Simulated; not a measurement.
# Ba3MgTa2O9, r2SCAN: a self-consistent calculation at fixed positions

Program: an electronic-structure code (development build), plane waves with its own PAW datasets. The cell is strained, with displaced atoms. It was generated, and needn't be a real material.

## Input

Lengths are in Å, energies in eV and positions fractional. Keys for the starting density, mixing and convergence are left out.

```yaml
crystal:
  lattice:
    - [5.750365, 0.049423, -0.02266]
    - [-2.832376, 4.910223, 0.00853]
    - [-0.027841, -0.003972, 7.122636]
  atoms:
    - { symbol: Ba, position: [0.334217, 0.656734, 0.66291] }
    - { symbol: Ba, position: [0.661898, 0.341585, 0.338259] }
    - { symbol: Ba, position: [0.007585, 0.004971, 0.00836] }
    - { symbol: Mg, position: [0.013038, 0.00386, 0.503595] }
    - { symbol: Ta, position: [0.332989, 0.663246, 0.182155] }
    - { symbol: Ta, position: [0.658002, 0.327696, 0.824967] }
    - { symbol: O, position: [0.504213, 0.005347, 0.006424] }
    - { symbol: O, position: [0.992432, 0.49526, 0.001781] }
    - { symbol: O, position: [0.508827, 0.49516, 0.996368] }
    - { symbol: O, position: [0.165067, 0.336985, 0.320195] }
    - { symbol: O, position: [0.657641, 0.828724, 0.330251] }
    - { symbol: O, position: [0.173775, 0.841263, 0.314944] }
    - { symbol: O, position: [0.347362, 0.181063, 0.680949] }
    - { symbol: O, position: [0.807355, 0.63413, 0.673617] }
    - { symbol: O, position: [0.830967, 0.160881, 0.683174] }
kpoints:
  mp_grid: { grid: [4, 4, 3], shift: [0.0, 0.0, 0.5] }
magnetization:
  spin_polarized: false
scf:
  occupations: { method: fermi_dirac }
  lower_state_search: "off"
hamiltonian:
  pseudopotentials: { kind: paw }
  xc: r2scan
basis:
  ecutwfc: 500
```

## Result

- Free energy: -44851.3575 eV per cell, -2990.0905 eV per atom (its zero depends on the PAW datasets)
- Energy extrapolated to zero smearing: -44851.3575 eV per cell
- Valence electrons: 120
- k-points at the start of the run: 26
- Spin: not polarised

Electrons near each atom are the smooth valence density's integral over a sphere (radii in Å: Ba 1.40, Mg 1.40, Ta 1.40, O 0.95). The spheres may overlap, only waves up to 11 Å⁻¹ are summed, and the values aren't ionic charges.

| Atom | Electrons |
|---|---|
| Ba 1 | 7.40 |
| Ba 2 | 7.41 |
| Ba 3 | 7.42 |
| Mg 4 | 9.46 |
| Ta 5 | 11.90 |
| Ta 6 | 12.25 |
| O 7 | 5.79 |
| O 8 | 5.77 |
| O 9 | 5.80 |
| O 10 | 5.82 |
| O 11 | 5.78 |
| O 12 | 5.80 |
| O 13 | 5.84 |
| O 14 | 5.83 |
| O 15 | 5.77 |

Long-wave Fourier components of the smooth valence density, as its integral over the cell times exp(-iG·r), in electrons:

| h k l | d, Å | Re | Im |
|---|---|---|---|
| 0 0 1 | 7.122 | 2.47 | -0.46 |
| 1 0 0 | 5.006 | -3.49 | -0.12 |
| 0 1 0 | 4.934 | -2.76 | -2.05 |
| 1 -1 0 | 4.931 | -0.34 | -1.13 |
| 1 0 -1 | 4.110 | 4.36 | 1.69 |
| 1 0 1 | 4.081 | -24.5 | -0.56 |
| 1 -1 -1 | 4.066 | -24.7 | -1.22 |
| 0 1 -1 | 4.058 | -24.6 | -0.03 |
| 0 1 1 | 4.054 | 4.58 | -1.74 |
| 1 -1 1 | 4.043 | 1.77 | -0.19 |
| 0 0 2 | 3.561 | -5.28 | -0.58 |
| 1 0 -2 | 2.912 | 16.0 | 1.80 |
| 1 -1 -2 | 2.896 | 1.79 | -1.02 |
| 1 0 2 | 2.892 | 2.14 | 0.03 |

This state isn't known to be the ground state.
